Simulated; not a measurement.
# Au4Pb2Sb4, a composed functional: a self-consistent calculation at fixed positions

Program: an electronic-structure code (development build), plane waves with its own PAW datasets. The cell is a crystal's, with a point defect. It was generated, and needn't be a real material.

## Input

Lengths are in Å, energies in eV and positions fractional. Keys for the starting density, mixing and convergence are left out.

```yaml
crystal:
  lattice:
    - [3.435141, 0.015156, 0.052183]
    - [1.690943, -5.950914, 0.086629]
    - [-0.180884, 0.119444, -12.127351]
  atoms:
    - { symbol: Au, position: [0.229963, 0.55403, 0.748239] }
    - { symbol: Au, position: [0.736497, 0.439295, 0.252502] }
    - { symbol: Au, position: [0.024369, 0.988941, 0.995688] }
    - { symbol: Pb, position: [0.012436, 0.010432, 0.503017] }
    - { symbol: Au, position: [0.480574, 0.043353, 0.750525] }
    - { symbol: Pb, position: [0.5567, 0.954609, 0.252789] }
    - { symbol: Sb, position: [0.180738, 0.594526, 0.946109] }
    - { symbol: Sb, position: [0.770222, 0.394978, 0.453952] }
    - { symbol: Sb, position: [0.788907, 0.386982, 0.036569] }
    - { symbol: Sb, position: [0.200097, 0.58653, 0.551035] }
kpoints:
  mp_grid: { grid: [5, 3, 2], shift: [0.5, 0.5, 0.0] }
magnetization:
  spin_polarized: false
scf:
  occupations: { method: fermi_dirac }
  lower_state_search: "off"
hamiltonian:
  pseudopotentials: { kind: paw }
  xc: { exchange: { slater: 0.14, rpbe: 0.86 }, correlation: pbesol }
basis:
  ecutwfc: 420
```

## Result

- Free energy: -102137.2074 eV per cell, -10213.7207 eV per atom (its zero depends on the PAW datasets)
- Energy extrapolated to zero smearing: -102137.1398 eV per cell
- Valence electrons: 164
- k-points at the start of the run: 16
- Spin: not polarised

Electrons near each atom are the smooth valence density's integral over a sphere (radii in Å: Au 1.40, Pb 1.40, Sb 1.40). The spheres may overlap, only waves up to 11 Å⁻¹ are summed, and the values aren't ionic charges.

| Atom | Electrons |
|---|---|
| Au 1 | 18.04 |
| Au 2 | 17.93 |
| Au 3 | 18.05 |
| Pb 4 | 12.34 |
| Au 5 | 17.59 |
| Pb 6 | 11.91 |
| Sb 7 | 13.89 |
| Sb 8 | 13.98 |
| Sb 9 | 13.77 |
| Sb 10 | 13.89 |

Long-wave Fourier components of the smooth valence density, as its integral over the cell times exp(-iG·r), in electrons:

| h k l | d, Å | Re | Im |
|---|---|---|---|
| 0 0 1 | 12.121 | 4.54 | 7.76 |
| 0 0 2 | 6.061 | 8.93 | 2.84 |
| 0 1 0 | 5.957 | -17.0 | -3.89 |
| 0 1 -1 | 5.390 | 18.0 | -1.86 |
| 0 1 1 | 5.304 | -6.31 | 5.23 |
| 0 1 -2 | 4.292 | -1.57 | -0.17 |
| 0 1 2 | 4.206 | -1.15 | -0.99 |
| 0 0 3 | 4.040 | 7.26 | -0.28 |
| 0 1 -3 | 3.376 | 17.7 | 6.37 |
| 0 1 3 | 3.313 | -10.3 | -5.36 |
| 1 0 0 | 3.308 | 11.5 | -0.24 |
| 1 1 0 | 3.291 | 21.2 | 3.27 |
| 1 0 -1 | 3.210 | -32.9 | -0.56 |
| 1 1 -1 | 3.204 | 37.9 | 7.77 |

This state isn't known to be the ground state.
